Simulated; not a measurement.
# Zn4Ca2Sb4, BLYP: a self-consistent calculation at fixed positions

Program: an electronic-structure code (development build), plane waves with its own PAW datasets. The cell is strained, with displaced atoms. It was generated, and needn't be a real material.

## Input

Lengths are in Å, energies in eV and positions fractional. Keys for the starting density, mixing and convergence are left out.

```yaml
crystal:
  lattice:
    - [6.597925, 3.787675, 0.169414]
    - [-2.11591, 3.643225, 0.023894]
    - [0.122289, 0.116974, 7.420187]
  atoms:
    - { symbol: Zn, position: [0.157759, 0.543108, 0.629154] }
    - { symbol: Zn, position: [0.651819, 0.997395, 0.636743] }
    - { symbol: Zn, position: [0.326043, 0.02513, 0.356506] }
    - { symbol: Zn, position: [0.829594, 0.489149, 0.372805] }
    - { symbol: Ca, position: [0.980999, 0.983686, 0.005461] }
    - { symbol: Ca, position: [0.506045, 0.493427, 0.023303] }
    - { symbol: Sb, position: [0.187001, 0.566237, 0.242348] }
    - { symbol: Sb, position: [0.665946, 0.937806, 0.255947] }
    - { symbol: Sb, position: [0.341378, 0.971073, 0.771984] }
    - { symbol: Sb, position: [0.830611, 0.47187, 0.75202] }
kpoints:
  mp_grid: { grid: [3, 4, 3], shift: [0.0, 0.5, 0.5] }
magnetization:
  spin_polarized: false
scf:
  occupations: { method: fermi_dirac }
  lower_state_search: "off"
hamiltonian:
  pseudopotentials: { kind: paw }
  xc: blyp
basis:
  ecutwfc: 420
```

## Result

- Free energy: -42967.1650 eV per cell, -4296.7165 eV per atom (its zero depends on the PAW datasets)
- Energy extrapolated to zero smearing: -42967.1609 eV per cell
- Valence electrons: 128
- k-points at the start of the run: 18
- Spin: not polarised

Electrons near each atom are the smooth valence density's integral over a sphere (radii in Å: Zn 1.40, Ca 1.40, Sb 1.40). The spheres may overlap, only waves up to 11 Å⁻¹ are summed, and the values aren't ionic charges.

| Atom | Electrons |
|---|---|
| Zn 1 | 11.24 |
| Zn 2 | 11.33 |
| Zn 3 | 11.38 |
| Zn 4 | 11.28 |
| Ca 5 | 8.53 |
| Ca 6 | 8.59 |
| Sb 7 | 13.40 |
| Sb 8 | 13.42 |
| Sb 9 | 13.37 |
| Sb 10 | 13.38 |

Long-wave Fourier components of the smooth valence density, as its integral over the cell times exp(-iG·r), in electrons:

| h k l | d, Å | Re | Im |
|---|---|---|---|
| 1 0 0 | 7.602 | -2.61 | 0.69 |
| 0 0 1 | 7.414 | -10.0 | -1.84 |
| 1 0 1 | 5.430 | -2.88 | 0.25 |
| 1 0 -1 | 5.194 | 1.08 | -2.62 |
| 0 1 0 | 4.213 | 0.31 | 9.93 |
| 2 0 0 | 3.801 | -27.1 | 1.10 |
| 0 0 2 | 3.707 | -32.9 | 0.38 |
| 1 -1 0 | 3.693 | -29.9 | -1.38 |
| 0 1 1 | 3.681 | 5.96 | 0.76 |
| 1 1 0 | 3.676 | -20.3 | -0.84 |
| 0 1 -1 | 3.645 | -3.23 | -0.26 |
| 2 0 1 | 3.445 | 12.9 | 7.93 |
| 1 0 2 | 3.392 | 3.35 | 1.63 |
| 1 1 1 | 3.336 | 33.6 | 0.27 |

This state isn't known to be the ground state.
